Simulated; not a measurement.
# Ba3Rb2Sb4, PBEsol: a self-consistent calculation at fixed positions

Program: an electronic-structure code (development build), plane waves with its own PAW datasets. The cell is a known structure type with other elements put in, at an estimated volume. It was generated, and needn't be a real material.

## Input

Lengths are in Å, energies in eV and positions fractional. Keys for the starting density, mixing and convergence are left out.

```yaml
crystal:
  lattice:
    - [0.0, 5.168567, 0.0]
    - [9.469122, -2.584283, 0.0]
    - [3.084628, 0.0, -7.553381]
  atoms:
    - { symbol: Ba, position: [0.14194, 0.28388, 0.40969] }
    - { symbol: Ba, position: [0.85806, 0.71612, 0.59031] }
    - { symbol: Ba, position: [0.0, 0.0, 0.0] }
    - { symbol: Rb, position: [0.33167, 0.66334, 0.97174] }
    - { symbol: Rb, position: [0.66833, 0.33666, 0.02826] }
    - { symbol: Sb, position: [0.20771, 0.41542, 0.80346] }
    - { symbol: Sb, position: [0.79229, 0.58458, 0.19654] }
    - { symbol: Sb, position: [0.49775, 0.9955, 0.68486] }
    - { symbol: Sb, position: [0.50225, 0.0045, 0.31514] }
kpoints:
  mp_grid: { grid: [4, 2, 3], shift: [0.0, 0.0, 0.0] }
magnetization:
  spin_polarized: false
scf:
  occupations: { method: gaussian, width: 0.2724 }
  lower_state_search: "off"
hamiltonian:
  pseudopotentials: { kind: paw }
  xc: pbesol
basis:
  ecutwfc: 420
```

## Result

- Free energy: -49657.3660 eV per cell, -5517.4851 eV per atom (its zero depends on the PAW datasets)
- Energy extrapolated to zero smearing: -49657.1814 eV per cell
- Valence electrons: 108
- k-points at the start of the run: 14
- Spin: not polarised

Electrons near each atom are the smooth valence density's integral over a sphere (radii in Å: Ba 1.40, Rb 1.40, Sb 1.40). The spheres may overlap, only waves up to 11 Å⁻¹ are summed, and the values aren't ionic charges.

| Atom | Electrons |
|---|---|
| Ba 1 | 7.31 |
| Ba 2 | 7.31 |
| Ba 3 | 7.33 |
| Rb 4 | 7.60 |
| Rb 5 | 7.60 |
| Sb 6 | 13.16 |
| Sb 7 | 13.16 |
| Sb 8 | 13.08 |
| Sb 9 | 13.08 |

Long-wave Fourier components of the smooth valence density, as its integral over the cell times exp(-iG·r), in electrons:

| h k l | d, Å | Re | Im |
|---|---|---|---|
| 0 1 0 | 8.766 | 0.28 | 0.00 |
| 0 0 1 | 7.553 | 7.76 | 0.00 |
| 0 1 1 | 7.232 | -13.8 | 0.00 |
| 1 0 0 | 4.958 | -9.81 | 0.00 |
| 1 -1 0 | 4.958 | -9.81 | 0.00 |
| 0 1 -1 | 4.882 | -17.2 | 0.00 |
| 0 2 1 | 4.625 | -12.4 | 0.00 |
| 0 2 0 | 4.383 | 23.8 | 0.00 |
| 1 -1 -1 | 4.364 | 23.5 | 0.00 |
| 1 0 1 | 4.364 | 23.5 | 0.00 |
| 0 1 2 | 4.073 | 11.8 | 0.00 |
| 1 0 -1 | 3.955 | -12.6 | 0.00 |
| 1 -1 1 | 3.955 | -12.6 | 0.00 |
| 1 1 0 | 3.872 | -29.5 | 0.00 |

This state isn't known to be the ground state.
